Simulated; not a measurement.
# SeO2Yb2, PBE: a self-consistent calculation at fixed positions

Program: an electronic-structure code (development build), plane waves with its own PAW datasets. The cell is disordered. It was generated, and needn't be a real material.

## Input

Lengths are in Å, energies in eV and positions fractional. Keys for the starting density, mixing and convergence are left out.

```yaml
crystal:
  lattice:
    - [4.405407, -0.118665, -0.053289]
    - [0.093129, 5.195063, -0.103748]
    - [-0.893521, 0.892778, 3.825529]
  atoms:
    - { symbol: Se, position: [0.273052, 0.885264, 0.191977] }
    - { symbol: O, position: [0.929573, 0.149964, 0.859787] }
    - { symbol: O, position: [0.601097, 0.197616, 0.012693] }
    - { symbol: Yb, position: [0.696052, 0.71528, 0.85221] }
    - { symbol: Yb, position: [0.230503, 0.346129, 0.434033] }
kpoints:
  mp_grid: { grid: [4, 4, 5], shift: [0.0, 0.5, 0.0] }
magnetization:
  spin_polarized: false
scf:
  occupations: { method: fermi_dirac }
  lower_state_search: "off"
hamiltonian:
  pseudopotentials: { kind: paw }
  xc: pbe
basis:
  ecutwfc: 420
```

## Result

- Free energy: -34193.8614 eV per cell, -6838.7723 eV per atom (its zero depends on the PAW datasets)
- Energy extrapolated to zero smearing: -34193.7871 eV per cell
- Valence electrons: 76
- k-points at the start of the run: 40
- Spin: not polarised

Electrons near each atom are the smooth valence density's integral over a sphere (radii in Å: Se 1.40, O 0.95, Yb 1.40). The spheres may overlap, only waves up to 11 Å⁻¹ are summed, and the values aren't ionic charges.

| Atom | Electrons |
|---|---|
| Se 1 | 15.30 |
| O 2 | 5.55 |
| O 3 | 5.50 |
| Yb 4 | 22.10 |
| Yb 5 | 22.08 |

Long-wave Fourier components of the smooth valence density, as its integral over the cell times exp(-iG·r), in electrons:

| h k l | d, Å | Re | Im |
|---|---|---|---|
| 0 1 0 | 5.089 | -0.78 | 2.79 |
| 1 0 0 | 4.276 | -5.52 | -8.57 |
| 0 0 1 | 3.831 | 6.63 | -0.88 |
| 0 1 1 | 3.410 | 3.60 | 14.2 |
| 1 1 0 | 3.341 | -18.3 | -8.63 |
| 1 0 -1 | 3.275 | 24.8 | 25.8 |
| 1 -1 0 | 3.210 | 18.2 | 8.02 |
| 1 -1 -1 | 2.951 | -0.18 | -27.7 |
| 0 1 -1 | 2.800 | 20.5 | 22.1 |
| 1 1 -1 | 2.592 | 6.48 | -4.12 |
| 1 0 1 | 2.562 | -33.3 | 21.5 |
| 0 2 0 | 2.545 | -21.9 | 11.0 |
| 1 1 1 | 2.451 | 12.5 | -17.9 |
| 0 2 1 | 2.350 | 14.5 | -26.3 |

This state isn't known to be the ground state.
